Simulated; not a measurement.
# Pd4Ge2Ca4, PBE: a self-consistent calculation at fixed positions

Program: an electronic-structure code (development build), plane waves with its own PAW datasets. The cell is disordered. It was generated, and needn't be a real material.

## Input

Lengths are in Å, energies in eV and positions fractional. Keys for the starting density, mixing and convergence are left out.

```yaml
crystal:
  lattice:
    - [6.487551, 0.121953, 0.711552]
    - [-1.052299, 6.298356, 0.774838]
    - [-0.307982, 0.152942, 6.010868]
  atoms:
    - { symbol: Pd, position: [0.433634, 0.699038, 0.395446] }
    - { symbol: Pd, position: [0.821491, 0.959646, 0.681366] }
    - { symbol: Pd, position: [0.396202, 0.421503, 0.085113] }
    - { symbol: Pd, position: [0.075919, 0.284067, 0.831641] }
    - { symbol: Ge, position: [0.828815, 0.683741, 0.139692] }
    - { symbol: Ge, position: [0.774387, 0.574298, 0.567256] }
    - { symbol: Ca, position: [0.467107, 0.204827, 0.585733] }
    - { symbol: Ca, position: [0.192806, 0.757549, 0.818796] }
    - { symbol: Ca, position: [0.129491, 0.005003, 0.275356] }
    - { symbol: Ca, position: [0.679791, 0.091777, 0.117406] }
kpoints:
  mp_grid: { grid: [3, 3, 3], shift: [0.5, 0.0, 0.0] }
magnetization:
  spin_polarized: false
scf:
  occupations: { method: fermi_dirac, width: 0.0122 }
  lower_state_search: "off"
hamiltonian:
  pseudopotentials: { kind: paw }
  xc: pbe
basis:
  ecutwfc: 420
```

## Result

- Free energy: -43750.7529 eV per cell, -4375.0753 eV per atom (its zero depends on the PAW datasets)
- Energy extrapolated to zero smearing: -43750.7494 eV per cell
- Valence electrons: 140
- k-points at the start of the run: 14
- Spin: not polarised

Electrons near each atom are the smooth valence density's integral over a sphere (radii in Å: Pd 1.40, Ge 1.40, Ca 1.40). The spheres may overlap, only waves up to 11 Å⁻¹ are summed, and the values aren't ionic charges.

| Atom | Electrons |
|---|---|
| Pd 1 | 17.17 |
| Pd 2 | 17.20 |
| Pd 3 | 17.15 |
| Pd 4 | 17.14 |
| Ge 5 | 12.79 |
| Ge 6 | 12.75 |
| Ca 7 | 8.48 |
| Ca 8 | 8.47 |
| Ca 9 | 8.52 |
| Ca 10 | 8.49 |

Long-wave Fourier components of the smooth valence density, as its integral over the cell times exp(-iG·r), in electrons:

| h k l | d, Å | Re | Im |
|---|---|---|---|
| 1 0 0 | 6.450 | -1.35 | 6.27 |
| 0 1 0 | 6.292 | -5.43 | 8.67 |
| 0 0 1 | 5.930 | 0.05 | 4.08 |
| 1 -1 0 | 4.862 | 29.6 | 11.1 |
| 0 1 1 | 4.716 | 7.59 | -8.68 |
| 1 0 1 | 4.551 | 5.34 | 12.2 |
| 1 1 0 | 4.215 | 0.27 | 7.28 |
| 1 0 -1 | 4.201 | 15.1 | -34.3 |
| 0 1 -1 | 4.002 | -20.2 | -25.5 |
| 1 -1 -1 | 3.887 | 15.6 | 10.4 |
| 1 1 1 | 3.732 | -7.48 | 9.51 |
| 1 -1 1 | 3.645 | -5.27 | -0.27 |
| 2 0 0 | 3.225 | -7.13 | 20.0 |
| 1 1 -1 | 3.200 | -0.20 | 23.9 |

This state isn't known to be the ground state.
